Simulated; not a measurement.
# F12Bi2Mn, a composed functional: a self-consistent calculation at fixed positions

Program: an electronic-structure code (development build), plane waves with its own PAW datasets. The cell is a known structure type with other elements put in, at an estimated volume. It was generated, and needn't be a real material.

## Input

Lengths are in Å, energies in eV and positions fractional. Keys for the starting density, mixing and convergence are left out.

```yaml
crystal:
  lattice:
    - [5.306224, 0.0, 0.0]
    - [2.624709, 5.050616, 0.0]
    - [0.131973, 2.764981, 8.68004]
  atoms:
    - { symbol: F, position: [0.958, 0.2364, 0.5706] }
    - { symbol: F, position: [0.042, 0.7636, 0.4294] }
    - { symbol: F, position: [0.975, 0.2397, 0.8626] }
    - { symbol: F, position: [0.025, 0.7603, 0.1374] }
    - { symbol: Bi, position: [0.23136, 0.99248, 0.76257] }
    - { symbol: Bi, position: [0.76864, 0.00752, 0.23743] }
    - { symbol: F, position: [0.519, 0.7717, 0.9325] }
    - { symbol: F, position: [0.481, 0.2283, 0.0675] }
    - { symbol: Mn, position: [0.5, 0.5, 0.5] }
    - { symbol: F, position: [0.4715, 0.7789, 0.631] }
    - { symbol: F, position: [0.5285, 0.2211, 0.369] }
    - { symbol: F, position: [0.05, 0.7649, 0.7903] }
    - { symbol: F, position: [0.95, 0.2351, 0.2097] }
    - { symbol: F, position: [0.4104, 0.232, 0.6904] }
    - { symbol: F, position: [0.5896, 0.768, 0.3096] }
kpoints:
  mp_grid: { grid: [4, 4, 2], shift: [0.0, 0.0, 0.5] }
magnetization:
  spin_polarized: false
scf:
  occupations: { method: fermi_dirac }
  lower_state_search: "off"
hamiltonian:
  pseudopotentials: { kind: paw }
  xc: { exchange: pbe, correlation: lda }
basis:
  ecutwfc: 420
```

## Result

- Free energy: -38718.2568 eV per cell, -2581.2171 eV per atom (its zero depends on the PAW datasets)
- Energy extrapolated to zero smearing: -38718.1191 eV per cell
- Valence electrons: 129
- k-points at the start of the run: 16
- Spin: not polarised

Electrons near each atom are the smooth valence density's integral over a sphere (radii in Å: F 0.96, Bi 1.40, Mn 1.40). The spheres may overlap, only waves up to 11 Å⁻¹ are summed, and the values aren't ionic charges.

| Atom | Electrons |
|---|---|
| F 1 | 6.75 |
| F 2 | 6.75 |
| F 3 | 6.75 |
| F 4 | 6.75 |
| Bi 5 | 13.81 |
| Bi 6 | 13.81 |
| F 7 | 6.74 |
| F 8 | 6.74 |
| Mn 9 | 13.87 |
| F 10 | 6.75 |
| F 11 | 6.75 |
| F 12 | 6.74 |
| F 13 | 6.74 |
| F 14 | 6.75 |
| F 15 | 6.75 |

Long-wave Fourier components of the smooth valence density, as its integral over the cell times exp(-iG·r), in electrons:

| h k l | d, Å | Re | Im |
|---|---|---|---|
| 0 0 1 | 8.680 | -13.6 | 0.00 |
| 0 1 1 | 4.884 | 12.6 | 0.00 |
| 0 1 0 | 4.812 | 17.8 | 0.00 |
| 1 0 0 | 4.667 | -8.65 | 0.00 |
| 1 1 0 | 4.626 | 16.7 | 0.00 |
| 1 1 1 | 4.385 | 15.8 | 0.00 |
| 1 0 -1 | 4.358 | -15.1 | 0.00 |
| 0 0 2 | 4.340 | -15.0 | 0.00 |
| 1 0 1 | 3.901 | 39.5 | 0.00 |
| 0 1 2 | 3.857 | -39.5 | 0.00 |
| 1 1 -1 | 3.834 | -38.6 | 0.00 |
| 0 1 -1 | 3.753 | 12.9 | 0.00 |
| 1 1 2 | 3.454 | 12.9 | 0.00 |
| 1 0 -2 | 3.411 | -14.6 | 0.00 |

This state isn't known to be the ground state.
